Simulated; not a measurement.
# SbCdAl, PBE: a self-consistent calculation at fixed positions

Program: an electronic-structure code (development build), plane waves with its own PAW datasets. The cell is a known structure type with other elements put in, then strained and with its atoms displaced. It was generated, and needn't be a real material.

## Input

Lengths are in Å, energies in eV and positions fractional. Keys for the starting density, mixing and convergence are left out.

```yaml
crystal:
  lattice:
    - [0.139496, 3.098874, 3.157645]
    - [3.073007, 0.127172, 3.169969]
    - [3.151691, 3.189882, 0.048488]
  atoms:
    - { symbol: Sb, position: [0.004595, 0.966475, 0.043303] }
    - { symbol: Cd, position: [0.492636, 0.448389, 0.546915] }
    - { symbol: Al, position: [0.271565, 0.144771, 0.282343] }
kpoints:
  mp_grid: { grid: [5, 5, 5], shift: [0.0, 0.0, 0.0] }
magnetization:
  spin_polarized: false
scf:
  occupations: { method: fermi_dirac }
  lower_state_search: "off"
hamiltonian:
  pseudopotentials: { kind: paw }
  xc: pbe
basis:
  ecutwfc: 420
```

## Result

- Free energy: -15274.8379 eV per cell, -5091.6126 eV per atom (its zero depends on the PAW datasets)
- Energy extrapolated to zero smearing: -15274.8276 eV per cell
- Valence electrons: 38
- k-points at the start of the run: 63
- Spin: not polarised

Electrons near each atom are the smooth valence density's integral over a sphere (radii in Å: Sb 1.40, Cd 1.40, Al 1.40). The spheres may overlap, only waves up to 11 Å⁻¹ are summed, and the values aren't ionic charges.

| Atom | Electrons |
|---|---|
| Sb 1 | 13.34 |
| Cd 2 | 19.05 |
| Al 3 | 2.50 |

Long-wave Fourier components of the smooth valence density, as its integral over the cell times exp(-iG·r), in electrons:

| h k l | d, Å | Re | Im |
|---|---|---|---|
| 1 1 1 | 3.687 | -5.17 | -1.11 |
| 0 0 1 | 3.611 | -4.74 | 0.67 |
| 0 1 0 | 3.486 | -3.69 | -3.27 |
| 1 0 0 | 3.467 | -4.87 | -1.82 |
| 1 1 0 | 3.139 | 21.5 | 6.35 |
| 1 0 1 | 3.075 | 21.4 | -5.86 |
| 0 1 1 | 3.036 | 22.0 | -0.43 |
| 1 1 2 | 2.242 | 16.4 | -4.63 |
| 2 1 1 | 2.208 | 16.7 | 0.47 |
| 1 2 1 | 2.204 | 15.9 | 4.76 |
| 0 1 -1 | 2.185 | 14.0 | 8.88 |
| 1 0 -1 | 2.162 | 15.6 | 4.89 |
| 1 -1 0 | 2.088 | 15.2 | -4.04 |
| 2 2 1 | 1.912 | -2.48 | -3.06 |

This state isn't known to be the ground state.
